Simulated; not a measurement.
# OsBaO3, PBE: a self-consistent calculation at fixed positions

Program: an electronic-structure code (development build), plane waves with its own PAW datasets. The cell is a known structure type with other elements put in, at an estimated volume. It was generated, and needn't be a real material.

## Input

Lengths are in Å, energies in eV and positions fractional. Keys for the starting density, mixing and convergence are left out.

```yaml
crystal:
  lattice:
    - [4.082008, 0.0, 0.0]
    - [0.0, 4.082008, 0.0]
    - [0.0, 0.0, 4.082008]
  atoms:
    - { symbol: Os, position: [0.0, 0.0, 0.0] }
    - { symbol: Ba, position: [0.5, 0.5, 0.5] }
    - { symbol: O, position: [0.5, 0.0, 0.0] }
    - { symbol: O, position: [0.0, 0.5, 0.0] }
    - { symbol: O, position: [0.0, 0.0, 0.5] }
kpoints:
  mp_grid: { grid: [5, 5, 5], shift: [0.5, 0.5, 0.5] }
magnetization:
  spin_polarized: false
scf:
  occupations: { method: fermi_dirac, width: 0.0301 }
  lower_state_search: "off"
hamiltonian:
  pseudopotentials: { kind: paw }
  xc: pbe
basis:
  ecutwfc: 420
```

## Result

- Free energy: -19037.2406 eV per cell, -3807.4481 eV per atom (its zero depends on the PAW datasets)
- Energy extrapolated to zero smearing: -19037.2277 eV per cell
- Valence electrons: 44
- k-points at the start of the run: 10
- Spin: not polarised

Electrons near each atom are the smooth valence density's integral over a sphere (radii in Å: Os 1.40, Ba 1.40, O 0.95). The spheres may overlap, only waves up to 11 Å⁻¹ are summed, and the values aren't ionic charges.

| Atom | Electrons |
|---|---|
| Os 1 | 15.08 |
| Ba 2 | 7.40 |
| O 3 | 5.69 |
| O 4 | 5.69 |
| O 5 | 5.69 |

Long-wave Fourier components of the smooth valence density, as its integral over the cell times exp(-iG·r), in electrons:

| h k l | d, Å | Re | Im |
|---|---|---|---|
| 0 0 1 | 4.082 | 11.2 | 0.00 |
| 0 1 0 | 4.082 | 11.2 | 0.00 |
| 1 0 0 | 4.082 | 11.2 | 0.00 |
| 0 1 1 | 2.886 | 7.38 | 0.00 |
| 0 1 -1 | 2.886 | 7.38 | 0.00 |
| 1 0 1 | 2.886 | 7.38 | 0.00 |
| 1 0 -1 | 2.886 | 7.38 | 0.00 |
| 1 1 0 | 2.886 | 7.38 | 0.00 |
| 1 -1 0 | 2.886 | 7.38 | 0.00 |
| 1 1 1 | 2.357 | -6.20 | 0.00 |
| 1 1 -1 | 2.357 | -6.20 | 0.00 |
| 1 -1 1 | 2.357 | -6.20 | 0.00 |
| 1 -1 -1 | 2.357 | -6.20 | 0.00 |
| 0 0 2 | 2.041 | 15.5 | 0.00 |

This state isn't known to be the ground state.
